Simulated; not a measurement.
# Nb2Na2O6B2, r2SCAN: a self-consistent calculation at fixed positions

Program: an electronic-structure code (development build), plane waves with its own PAW datasets. The cell is a known structure type with other elements put in, at an estimated volume. It was generated, and needn't be a real material.

## Input

Lengths are in Å, energies in eV and positions fractional. Keys for the starting density, mixing and convergence are left out.

```yaml
crystal:
  lattice:
    - [4.953511, 0.0, 0.0]
    - [2.476755, -4.348009, 0.0]
    - [0.920025, 0.0, -5.384522]
  atoms:
    - { symbol: Nb, position: [0.0, 0.0, 0.0] }
    - { symbol: Nb, position: [0.0, 0.0, 0.5] }
    - { symbol: Na, position: [0.336, 0.328, 0.75] }
    - { symbol: Na, position: [0.664, 0.672, 0.25] }
    - { symbol: O, position: [0.81533, 0.82252, 0.79396] }
    - { symbol: O, position: [0.36215, 0.82252, 0.70604] }
    - { symbol: O, position: [0.18467, 0.17748, 0.20604] }
    - { symbol: O, position: [0.63785, 0.17748, 0.29396] }
    - { symbol: O, position: [0.8206, 0.3588, 0.75] }
    - { symbol: O, position: [0.1794, 0.6412, 0.25] }
    - { symbol: B, position: [0.6698, 0.6604, 0.75] }
    - { symbol: B, position: [0.3302, 0.3396, 0.25] }
kpoints:
  mp_grid: { grid: [4, 4, 4], shift: [0.0, 0.0, 0.5] }
magnetization:
  spin_polarized: false
scf:
  occupations: { method: fermi_dirac }
  lower_state_search: "off"
hamiltonian:
  pseudopotentials: { kind: paw }
  xc: r2scan
basis:
  ecutwfc: 500
```

## Result

- Free energy: -15833.3901 eV per cell, -1319.4492 eV per atom (its zero depends on the PAW datasets)
- Energy extrapolated to zero smearing: -15833.2210 eV per cell
- Valence electrons: 86
- k-points at the start of the run: 20
- Spin: not polarised

Electrons near each atom are the smooth valence density's integral over a sphere (radii in Å: Nb 1.40, Na 1.40, O 0.95, B 1.15). The spheres may overlap, only waves up to 11 Å⁻¹ are summed, and the values aren't ionic charges.

| Atom | Electrons |
|---|---|
| Nb 1 | 12.19 |
| Nb 2 | 12.19 |
| Na 3 | 8.44 |
| Na 4 | 8.44 |
| O 5 | 6.01 |
| O 6 | 6.01 |
| O 7 | 6.01 |
| O 8 | 6.01 |
| O 9 | 6.07 |
| O 10 | 6.07 |
| B 11 | 5.65 |
| B 12 | 5.65 |

Long-wave Fourier components of the smooth valence density, as its integral over the cell times exp(-iG·r), in electrons:

| h k l | d, Å | Re | Im |
|---|---|---|---|
| 0 1 0 | 4.348 | 12.2 | 0.00 |
| 1 0 0 | 4.258 | 10.8 | 0.00 |
| 1 1 0 | 4.258 | 10.8 | 0.00 |
| 1 0 1 | 3.607 | 1.91 | 0.00 |
| 1 1 1 | 3.607 | -1.91 | 0.00 |
| 0 1 1 | 3.383 | 0.77 | 0.00 |
| 0 1 -1 | 3.383 | -0.77 | 0.00 |
| 1 0 -1 | 3.124 | 3.00 | 0.00 |
| 1 1 -1 | 3.124 | -3.00 | 0.00 |
| 0 0 2 | 2.692 | -25.2 | 0.00 |
| 1 -1 0 | 2.493 | 17.3 | 0.00 |
| 1 2 0 | 2.493 | 17.3 | 0.00 |
| 1 0 2 | 2.443 | 9.30 | 0.00 |
| 1 1 2 | 2.443 | 9.30 | 0.00 |

This state isn't known to be the ground state.
